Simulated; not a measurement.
# AgFeO2, PBE: a self-consistent calculation at fixed positions

Program: an electronic-structure code (development build), plane waves with its own PAW datasets. The cell is a crystal's, with a point defect. It was generated, and needn't be a real material.

## Input

Lengths are in Å, energies in eV and positions fractional. Keys for the starting density, mixing and convergence are left out.

```yaml
crystal:
  lattice:
    - [3.096329, 0.028721, 0.031537]
    - [-1.523291, 2.666624, 0.022366]
    - [-1.475571, 0.969081, 6.09319]
  atoms:
    - { symbol: Ag, position: [0.987726, 0.003955, 0.9943], spin: 0.0 }
    - { symbol: Fe, position: [0.097668, 0.854983, 0.349721], spin: 4.0 }
    - { symbol: O, position: [0.885301, 0.087576, 0.662816], spin: 0.0 }
    - { symbol: O, position: [0.488782, 0.528177, 0.492146], spin: 0.0 }
kpoints:
  mp_grid: { grid: [7, 7, 3], shift: [0.5, 0.0, 0.5] }
magnetization:
  spin_polarized: true
scf:
  occupations: { method: fermi_dirac, width: 0.0214 }
hamiltonian:
  pseudopotentials: { kind: paw }
  xc: pbe
basis:
  ecutwfc: 420
```

## Result

- Free energy: -13198.2378 eV per cell, -3299.5594 eV per atom (its zero depends on the PAW datasets)
- Energy extrapolated to zero smearing: -13198.2353 eV per cell
- Valence electrons: 47
- k-points at the start of the run: 74
- Spin: collinear
- Total spin moment of the cell: about 2.5 μB

Electrons near each atom are the smooth valence density's integral over a sphere (radii in Å: Ag 1.40, Fe 1.40, O 0.95). The spheres may overlap, only waves up to 11 Å⁻¹ are summed, and the values aren't ionic charges. The spin moments are the program's own, from other spheres that don't overlap.

| Atom | Electrons | Spin moment, μB |
|---|---|---|
| Ag 1 | 18.28 | 0.09 |
| Fe 2 | 16.00 | 2.78 |
| O 3 | 5.40 | -0.61 |
| O 4 | 5.56 | -0.01 |

Long-wave Fourier components of the smooth valence density, as its integral over the cell times exp(-iG·r), in electrons:

| h k l | d, Å | Re | Im |
|---|---|---|---|
| 0 0 1 | 6.093 | 0.06 | -6.60 |
| 0 0 2 | 3.047 | 11.4 | 8.10 |
| 1 0 0 | 2.685 | 19.1 | -2.84 |
| 0 1 0 | 2.641 | 17.2 | 6.63 |
| 1 -1 -1 | 2.631 | 18.2 | 3.53 |
| 0 1 1 | 2.592 | 18.0 | -6.37 |
| 1 0 -1 | 2.569 | 15.5 | 7.01 |
| 1 -1 0 | 2.556 | 16.3 | -4.55 |
| 1 0 1 | 2.359 | 1.14 | -0.56 |
| 1 -1 -2 | 2.296 | 0.82 | 2.82 |
| 0 1 -1 | 2.283 | 0.69 | -2.58 |
| 0 1 2 | 2.192 | -5.43 | 1.91 |
| 1 -1 1 | 2.154 | -4.58 | 4.36 |
| 1 0 -2 | 2.140 | -4.30 | -3.90 |

This state isn't known to be the ground state.
